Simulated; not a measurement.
# Cl6Ni4Cs2, r2SCAN: a self-consistent calculation at fixed positions

Program: an electronic-structure code (development build), plane waves with its own PAW datasets. The cell is a known structure type with other elements put in, then strained and with its atoms displaced. It was generated, and needn't be a real material.

## Input

Lengths are in Å, energies in eV and positions fractional. Keys for the starting density, mixing and convergence are left out.

```yaml
crystal:
  lattice:
    - [4.678137, 5.883037, 0.024962]
    - [4.620877, -5.837296, 0.074418]
    - [-0.058749, 0.023354, -5.793399]
  atoms:
    - { symbol: Cl, position: [0.614845, 0.824003, 0.746763] }
    - { symbol: Cl, position: [0.385357, 0.179998, 0.239308] }
    - { symbol: Cl, position: [0.826979, 0.614696, 0.25076] }
    - { symbol: Cl, position: [0.185609, 0.386022, 0.74732] }
    - { symbol: Ni, position: [0.828897, 0.835372, 0.989269] }
    - { symbol: Ni, position: [0.161679, 0.162647, 0.514199] }
    - { symbol: Ni, position: [0.160606, 0.1614, 0.99892] }
    - { symbol: Ni, position: [0.829502, 0.82778, 0.505131] }
    - { symbol: Cs, position: [0.679573, 0.315058, 0.752026] }
    - { symbol: Cs, position: [0.313193, 0.685679, 0.249693] }
    - { symbol: Cl, position: [0.120237, 0.882566, 0.75052] }
    - { symbol: Cl, position: [0.884081, 0.124037, 0.250623] }
kpoints:
  mp_grid: { grid: [3, 3, 3], shift: [0.0, 0.0, 0.0] }
magnetization:
  spin_polarized: false
scf:
  occupations: { method: cold, width: 0.0144 }
  lower_state_search: "off"
hamiltonian:
  pseudopotentials: { kind: paw }
  xc: r2scan
basis:
  ecutwfc: 500
```

## Result

- Free energy: -41263.3078 eV per cell, -3438.6090 eV per atom (its zero depends on the PAW datasets)
- Energy extrapolated to zero smearing: -41263.3076 eV per cell
- Valence electrons: 132
- k-points at the start of the run: 14
- Spin: not polarised

Electrons near each atom are the smooth valence density's integral over a sphere (radii in Å: Cl 1.28, Ni 1.38, Cs 1.40). The spheres may overlap, only waves up to 11 Å⁻¹ are summed, and the values aren't ionic charges.

| Atom | Electrons |
|---|---|
| Cl 1 | 6.41 |
| Cl 2 | 6.33 |
| Cl 3 | 6.35 |
| Cl 4 | 6.39 |
| Ni 5 | 17.58 |
| Ni 6 | 17.59 |
| Ni 7 | 17.60 |
| Ni 8 | 17.66 |
| Cs 9 | 6.67 |
| Cs 10 | 6.67 |
| Cl 11 | 6.25 |
| Cl 12 | 6.21 |

Long-wave Fourier components of the smooth valence density, as its integral over the cell times exp(-iG·r), in electrons:

| h k l | d, Å | Re | Im |
|---|---|---|---|
| 1 0 0 | 7.319 | 33.6 | 0.59 |
| 0 1 0 | 7.249 | 33.9 | 0.45 |
| 1 -1 0 | 5.860 | 64.5 | 0.39 |
| 0 0 1 | 5.792 | 0.27 | 3.24 |
| 1 1 0 | 4.649 | -29.1 | -1.16 |
| 0 1 -1 | 4.573 | 0.96 | -2.58 |
| 1 0 -1 | 4.567 | -0.04 | -1.08 |
| 1 0 1 | 4.518 | -0.37 | 0.65 |
| 0 1 1 | 4.478 | 0.86 | 1.01 |
| 1 -1 1 | 4.137 | -2.07 | 3.71 |
| 1 -1 -1 | 4.102 | 2.09 | -3.26 |
| 1 1 -1 | 3.663 | 1.03 | 1.61 |
| 2 0 0 | 3.659 | -38.3 | -1.57 |
| 0 2 0 | 3.624 | -37.9 | -1.07 |

This state isn't known to be the ground state.
